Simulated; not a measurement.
# F6AuCs3, r2SCAN: a self-consistent calculation at fixed positions

Program: an electronic-structure code (development build), plane waves with its own PAW datasets. The cell is a known structure type with other elements put in, at an estimated volume. It was generated, and needn't be a real material.

## Input

Lengths are in Å, energies in eV and positions fractional. Keys for the starting density, mixing and convergence are left out.

```yaml
crystal:
  lattice:
    - [0.0, 6.638671, 0.0]
    - [6.638671, 0.0, 0.0]
    - [3.319336, 3.319336, -4.712576]
  atoms:
    - { symbol: F, position: [0.0, 0.29, 0.0] }
    - { symbol: F, position: [0.29, 0.0, 0.0] }
    - { symbol: F, position: [0.0, 0.71, 0.0] }
    - { symbol: F, position: [0.71, 0.0, 0.0] }
    - { symbol: Au, position: [0.0, 0.0, 0.0] }
    - { symbol: F, position: [0.21, 0.21, 0.58] }
    - { symbol: F, position: [0.79, 0.79, 0.42] }
    - { symbol: Cs, position: [0.5, 0.5, 0.0] }
    - { symbol: Cs, position: [0.75, 0.25, 0.5] }
    - { symbol: Cs, position: [0.25, 0.75, 0.5] }
kpoints:
  mp_grid: { grid: [4, 4, 4], shift: [0.0, 0.0, 0.5] }
magnetization:
  spin_polarized: false
scf:
  occupations: { method: fermi_dirac }
  lower_state_search: "off"
hamiltonian:
  pseudopotentials: { kind: paw }
  xc: r2scan
basis:
  ecutwfc: 500
```

## Result

- Free energy: -35081.9241 eV per cell, -3508.1924 eV per atom (its zero depends on the PAW datasets)
- Energy extrapolated to zero smearing: -35081.8273 eV per cell
- Valence electrons: 88
- k-points at the start of the run: 11
- Spin: not polarised

Electrons near each atom are the smooth valence density's integral over a sphere (radii in Å: F 0.96, Au 1.40, Cs 1.40). The spheres may overlap, only waves up to 11 Å⁻¹ are summed, and the values aren't ionic charges.

| Atom | Electrons |
|---|---|
| F 1 | 6.78 |
| F 2 | 6.78 |
| F 3 | 6.78 |
| F 4 | 6.78 |
| Au 5 | 18.75 |
| F 6 | 6.77 |
| F 7 | 6.77 |
| Cs 8 | 6.70 |
| Cs 9 | 6.73 |
| Cs 10 | 6.73 |

Long-wave Fourier components of the smooth valence density, as its integral over the cell times exp(-iG·r), in electrons:

| h k l | d, Å | Re | Im |
|---|---|---|---|
| 0 1 1 | 5.428 | 23.1 | 0.00 |
| 1 0 1 | 5.428 | 23.1 | 0.00 |
| 0 1 0 | 5.428 | 23.1 | 0.00 |
| 1 0 0 | 5.428 | 23.1 | 0.00 |
| 0 0 1 | 4.713 | 24.0 | 0.00 |
| 1 1 1 | 4.694 | 16.0 | 0.00 |
| 1 -1 0 | 4.694 | 16.0 | 0.00 |
| 1 1 2 | 3.326 | 7.29 | 0.00 |
| 1 -1 1 | 3.326 | 7.29 | 0.00 |
| 1 -1 -1 | 3.326 | 7.29 | 0.00 |
| 1 1 0 | 3.326 | 7.29 | 0.00 |
| 0 2 1 | 3.319 | 36.6 | 0.00 |
| 2 0 1 | 3.319 | 36.6 | 0.00 |
| 0 1 2 | 2.840 | 9.04 | 0.00 |

This state isn't known to be the ground state.
